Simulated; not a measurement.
# ScGa3, PBE: a self-consistent calculation at fixed positions

Program: an electronic-structure code (development build), plane waves with its own PAW datasets. The cell is strained, with displaced atoms. It was generated, and needn't be a real material.

## Input

Lengths are in Å, energies in eV and positions fractional. Keys for the starting density, mixing and convergence are left out.

```yaml
crystal:
  lattice:
    - [4.234279, -0.084608, -0.093184]
    - [-0.084608, 4.113441, 0.117028]
    - [-0.093184, 0.117028, 3.906799]
  atoms:
    - { symbol: Sc, position: [0.999467, 0.958671, 0.028525] }
    - { symbol: Ga, position: [0.980691, 0.566821, 0.471645] }
    - { symbol: Ga, position: [0.566836, 0.020466, 0.497654] }
    - { symbol: Ga, position: [0.485708, 0.534592, 0.994108] }
kpoints:
  mp_grid: { grid: [4, 5, 5], shift: [0.0, 0.5, 0.0] }
magnetization:
  spin_polarized: false
scf:
  occupations: { method: fermi_dirac }
  lower_state_search: "off"
hamiltonian:
  pseudopotentials: { kind: paw }
  xc: pbe
basis:
  ecutwfc: 420
```

## Result

- Free energy: -13485.5337 eV per cell, -3371.3834 eV per atom (its zero depends on the PAW datasets)
- Energy extrapolated to zero smearing: -13485.5054 eV per cell
- Valence electrons: 50
- k-points at the start of the run: 51
- Spin: not polarised

Electrons near each atom are the smooth valence density's integral over a sphere (radii in Å: Sc 1.40, Ga 1.40). The spheres may overlap, only waves up to 11 Å⁻¹ are summed, and the values aren't ionic charges.

| Atom | Electrons |
|---|---|
| Sc 1 | 9.88 |
| Ga 2 | 12.26 |
| Ga 3 | 12.14 |
| Ga 4 | 12.08 |

Long-wave Fourier components of the smooth valence density, as its integral over the cell times exp(-iG·r), in electrons:

| h k l | d, Å | Re | Im |
|---|---|---|---|
| 1 0 0 | 4.228 | -1.60 | 4.69 |
| 0 1 0 | 4.106 | -1.73 | 7.29 |
| 0 0 1 | 3.899 | -2.53 | -3.00 |
| 1 -1 0 | 3.004 | -1.70 | -0.96 |
| 1 0 -1 | 2.932 | -3.67 | -2.57 |
| 0 1 1 | 2.911 | -2.82 | 1.01 |
| 1 1 0 | 2.890 | -1.39 | 7.81 |
| 1 0 1 | 2.805 | -3.15 | -8.19 |
| 0 1 -1 | 2.750 | -4.57 | 1.05 |
| 1 -1 -1 | 2.468 | 28.3 | 2.18 |
| 1 1 1 | 2.333 | 27.0 | -5.16 |
| 1 1 -1 | 2.311 | 25.3 | -6.87 |
| 1 -1 1 | 2.300 | 24.7 | 3.53 |
| 2 0 0 | 2.114 | 23.3 | -2.31 |

This state isn't known to be the ground state.
